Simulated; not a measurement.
# Nb2Rh4Se4, PBE +U: a self-consistent calculation at fixed positions

Program: an electronic-structure code (development build), plane waves with its own PAW datasets. The cell is a known structure type with other elements put in, at an estimated volume. It was generated, and needn't be a real material.

## Input

Lengths are in Å, energies in eV and positions fractional. Keys for the starting density, mixing and convergence are left out.

```yaml
crystal:
  lattice:
    - [6.04566227, 0.0, 0.0]
    - [3.02283063, -5.29834821, 0.0]
    - [2.38912525, 0.0, -5.96721014]
  atoms:
    - { symbol: Nb, position: [0.12712, 0.74576, 0.0] }
    - { symbol: Nb, position: [0.87288, 0.25424, 0.0] }
    - { symbol: Rh, position: [0.98577, 0.5841, 0.76765] }
    - { symbol: Rh, position: [0.43013, 0.5841, 0.23235] }
    - { symbol: Rh, position: [0.01423, 0.4159, 0.23235] }
    - { symbol: Rh, position: [0.56987, 0.4159, 0.76765] }
    - { symbol: Se, position: [0.8566, 0.0, 0.3304] }
    - { symbol: Se, position: [0.1434, 0.0, 0.6696] }
    - { symbol: Se, position: [0.65187, 0.0, 0.1345] }
    - { symbol: Se, position: [0.34813, 0.0, 0.8655] }
kpoints:
  mp_grid: { grid: [4, 4, 3], shift: [0.0, 0.5, 0.0] }
magnetization:
  spin_polarized: true
scf:
  occupations: { method: fermi_dirac, width: 0.024 }
hamiltonian:
  pseudopotentials: { kind: paw }
  xc: pbe
  hubbard:
    projectors: all-electron-ortho-atomic
    sites: [{ species: Nb, l: d, u_eff: 2.08 }]
basis:
  ecutwfc: 420
```

## Result

- Free energy: -56577.6943 eV per cell, -5657.7694 eV per atom (its zero depends on the PAW datasets)
- Energy extrapolated to zero smearing: -56577.6874 eV per cell
- Valence electrons: 158
- k-points at the start of the run: 24 (the crystal's symmetry wasn't imposed)
- Spin: collinear, with every site's spin moment under 0.01 μB

Electrons near each atom are the smooth valence density's integral over a sphere (radii in Å: Nb 1.40, Rh 1.40, Se 1.40). The spheres may overlap, only waves up to 11 Å⁻¹ are summed, and the values aren't ionic charges.

| Atom | Electrons |
|---|---|
| Nb 1 | 12.36 |
| Nb 2 | 12.36 |
| Rh 3 | 16.17 |
| Rh 4 | 16.17 |
| Rh 5 | 16.17 |
| Rh 6 | 16.17 |
| Se 7 | 15.70 |
| Se 8 | 15.70 |
| Se 9 | 15.72 |
| Se 10 | 15.72 |

Long-wave Fourier components of the smooth valence density, as its integral over the cell times exp(-iG·r), in electrons:

| h k l | d, Å | Re | Im |
|---|---|---|---|
| 0 0 1 | 5.967 | 33.5 | 0.00 |
| 0 1 0 | 5.298 | 4.63 | 0.00 |
| 1 0 0 | 4.960 | 17.7 | 0.00 |
| 1 1 0 | 4.960 | 17.7 | 0.00 |
| 1 0 1 | 4.636 | 16.0 | 0.00 |
| 1 1 1 | 4.636 | 16.0 | 0.00 |
| 0 1 1 | 3.962 | -0.96 | 0.00 |
| 0 1 -1 | 3.962 | -0.96 | 0.00 |
| 1 0 -1 | 3.316 | -22.8 | 0.00 |
| 1 1 -1 | 3.316 | -22.8 | 0.00 |
| 1 0 2 | 3.035 | 2.78 | 0.00 |
| 1 1 2 | 3.035 | 2.78 | 0.00 |
| 2 1 1 | 3.006 | -4.68 | 0.00 |
| 1 -1 0 | 2.990 | -14.3 | 0.00 |

This state isn't known to be the ground state.
